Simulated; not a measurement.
# Cu4Te8Ir4, a composed functional: a self-consistent calculation at fixed positions

Program: an electronic-structure code (development build), plane waves with its own PAW datasets. The cell is a known structure type with other elements put in, then strained and with its atoms displaced. It was generated, and needn't be a real material.

## Input

Lengths are in Å, energies in eV and positions fractional. Keys for the starting density, mixing and convergence are left out.

```yaml
crystal:
  lattice:
    - [8.020302, 0.005096, -0.054254]
    - [0.003009, 4.775385, 0.002888]
    - [-2.799533, 0.004753, 10.869215]
  atoms:
    - { symbol: Cu, position: [0.547538, 0.147271, 0.257114] }
    - { symbol: Cu, position: [0.967123, 0.64727, 0.257283] }
    - { symbol: Cu, position: [0.467487, 0.860094, 0.762089] }
    - { symbol: Cu, position: [0.025822, 0.345959, 0.743862] }
    - { symbol: Te, position: [0.928584, 0.299539, 0.364308] }
    - { symbol: Te, position: [0.558784, 0.801263, 0.143136] }
    - { symbol: Te, position: [0.064347, 0.70052, 0.637992] }
    - { symbol: Te, position: [0.41893, 0.206551, 0.855709] }
    - { symbol: Ir, position: [0.277957, 0.910774, 0.374942] }
    - { symbol: Ir, position: [0.210107, 0.379943, 0.124929] }
    - { symbol: Ir, position: [0.709084, 0.082081, 0.613815] }
    - { symbol: Ir, position: [0.781212, 0.634342, 0.880506] }
    - { symbol: Te, position: [0.653599, 0.490499, 0.368317] }
    - { symbol: Te, position: [0.879042, 0.998344, 0.157393] }
    - { symbol: Te, position: [0.380383, 0.499905, 0.636152] }
    - { symbol: Te, position: [0.141706, 0.981788, 0.851043] }
kpoints:
  mp_grid: { grid: [3, 4, 2], shift: [0.5, 0.0, 0.5] }
magnetization:
  spin_polarized: false
scf:
  occupations: { method: fermi_dirac, width: 0.1186 }
  lower_state_search: "off"
hamiltonian:
  pseudopotentials: { kind: paw }
  xc:
    exchange: { pbe: { weight: 1.0, kappa: 1.055, mu: 0.2352 } }
    correlation: pbesol
basis:
  ecutwfc: 420
```

## Result

- Free energy: -130524.0621 eV per cell, -8157.7539 eV per atom (its zero depends on the PAW datasets)
- Energy extrapolated to zero smearing: -130523.4949 eV per cell
- Valence electrons: 272
- k-points at the start of the run: 12
- Spin: not polarised

Electrons near each atom are the smooth valence density's integral over a sphere (radii in Å: Cu 1.40, Te 1.40, Ir 1.40). The spheres may overlap, only waves up to 11 Å⁻¹ are summed, and the values aren't ionic charges.

| Atom | Electrons |
|---|---|
| Cu 1 | 19.37 |
| Cu 2 | 19.51 |
| Cu 3 | 19.34 |
| Cu 4 | 19.18 |
| Te 5 | 14.62 |
| Te 6 | 14.39 |
| Te 7 | 14.41 |
| Te 8 | 14.62 |
| Ir 9 | 15.42 |
| Ir 10 | 15.41 |
| Ir 11 | 15.43 |
| Ir 12 | 15.43 |
| Te 13 | 14.55 |
| Te 14 | 14.51 |
| Te 15 | 14.22 |
| Te 16 | 14.45 |

Long-wave Fourier components of the smooth valence density, as its integral over the cell times exp(-iG·r), in electrons:

| h k l | d, Å | Re | Im |
|---|---|---|---|
| 0 0 1 | 10.850 | -5.26 | -1.24 |
| 1 0 0 | 7.753 | 1.75 | 1.87 |
| 1 0 -1 | 7.246 | -27.6 | -0.93 |
| 1 0 1 | 5.660 | 22.6 | -8.24 |
| 0 0 2 | 5.425 | -88.1 | 5.07 |
| 1 0 -2 | 5.100 | -1.21 | 2.52 |
| 0 1 0 | 4.775 | 5.23 | 1.10 |
| 0 1 1 | 4.373 | 6.89 | 4.17 |
| 0 1 -1 | 4.369 | 14.3 | 3.25 |
| 1 1 0 | 4.069 | -30.8 | -1.10 |
| 1 -1 0 | 4.063 | -26.4 | -2.63 |
| 1 0 2 | 3.991 | -4.67 | -1.06 |
| 1 1 -1 | 3.989 | -47.2 | -0.02 |
| 2 0 -1 | 3.988 | 2.79 | -1.13 |

This state isn't known to be the ground state.
